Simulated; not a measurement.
# H2Si2Ga2Ca2, r2SCAN: a self-consistent calculation at fixed positions

Program: an electronic-structure code (development build), plane waves with its own PAW datasets. The cell is strained, with displaced atoms. It was generated, and needn't be a real material.

## Input

Lengths are in Å, energies in eV and positions fractional. Keys for the starting density, mixing and convergence are left out.

```yaml
crystal:
  lattice:
    - [3.997434, 0.113966, -4.735319]
    - [-2.002915, 3.460723, -0.088384]
    - [4.048259, -0.094316, 4.778977]
  atoms:
    - { symbol: H, position: [0.381651, 0.344197, 0.301647] }
    - { symbol: H, position: [0.879344, 0.33009, 0.790841] }
    - { symbol: Si, position: [0.450904, 0.647792, 0.864189] }
    - { symbol: Si, position: [0.960697, 0.672584, 0.405856] }
    - { symbol: Ga, position: [0.052052, 0.360241, 0.629637] }
    - { symbol: Ga, position: [0.527538, 0.325248, 0.095504] }
    - { symbol: Ca, position: [0.001153, 0.999386, 0.000981] }
    - { symbol: Ca, position: [0.485851, 0.983973, 0.514881] }
kpoints:
  mp_grid: { grid: [3, 5, 3], shift: [0.5, 0.0, 0.0] }
magnetization:
  spin_polarized: false
scf:
  occupations: { method: gaussian, width: 0.0376 }
  lower_state_search: "off"
hamiltonian:
  pseudopotentials: { kind: paw }
  xc: r2scan
basis:
  ecutwfc: 500
```

## Result

- Free energy: -12536.9760 eV per cell, -1567.1220 eV per atom (its zero depends on the PAW datasets)
- Energy extrapolated to zero smearing: -12536.9760 eV per cell
- Valence electrons: 56
- k-points at the start of the run: 23
- Spin: not polarised

Electrons near each atom are the smooth valence density's integral over a sphere (radii in Å: H 0.66, Si 1.40, Ga 1.40, Ca 1.40). The spheres may overlap, only waves up to 11 Å⁻¹ are summed, and the values aren't ionic charges.

| Atom | Electrons |
|---|---|
| H 1 | 0.69 |
| H 2 | 0.72 |
| Si 3 | 3.55 |
| Si 4 | 3.44 |
| Ga 5 | 12.59 |
| Ga 6 | 12.35 |
| Ca 7 | 8.45 |
| Ca 8 | 8.46 |

Long-wave Fourier components of the smooth valence density, as its integral over the cell times exp(-iG·r), in electrons:

| h k l | d, Å | Re | Im |
|---|---|---|---|
| 1 0 0 | 5.657 | -0.34 | -2.66 |
| 0 0 1 | 5.589 | 1.04 | 3.14 |
| 1 0 -1 | 4.753 | -7.81 | -7.04 |
| 0 1 -1 | 3.743 | 0.37 | -1.26 |
| 1 -1 0 | 3.627 | -0.46 | -0.20 |
| 1 0 1 | 3.486 | -1.09 | 14.3 |
| 1 -1 1 | 3.471 | 3.03 | -17.3 |
| 0 1 0 | 3.463 | -0.92 | -14.2 |
| 2 0 -1 | 2.899 | 0.05 | -0.86 |
| 1 0 -2 | 2.871 | -1.76 | -0.29 |
| 1 1 -1 | 2.860 | 11.7 | 16.5 |
| 0 1 -2 | 2.846 | 24.9 | -7.74 |
| 2 0 0 | 2.829 | 27.5 | -5.21 |
| 0 0 2 | 2.794 | 12.1 | -15.5 |

This state isn't known to be the ground state.
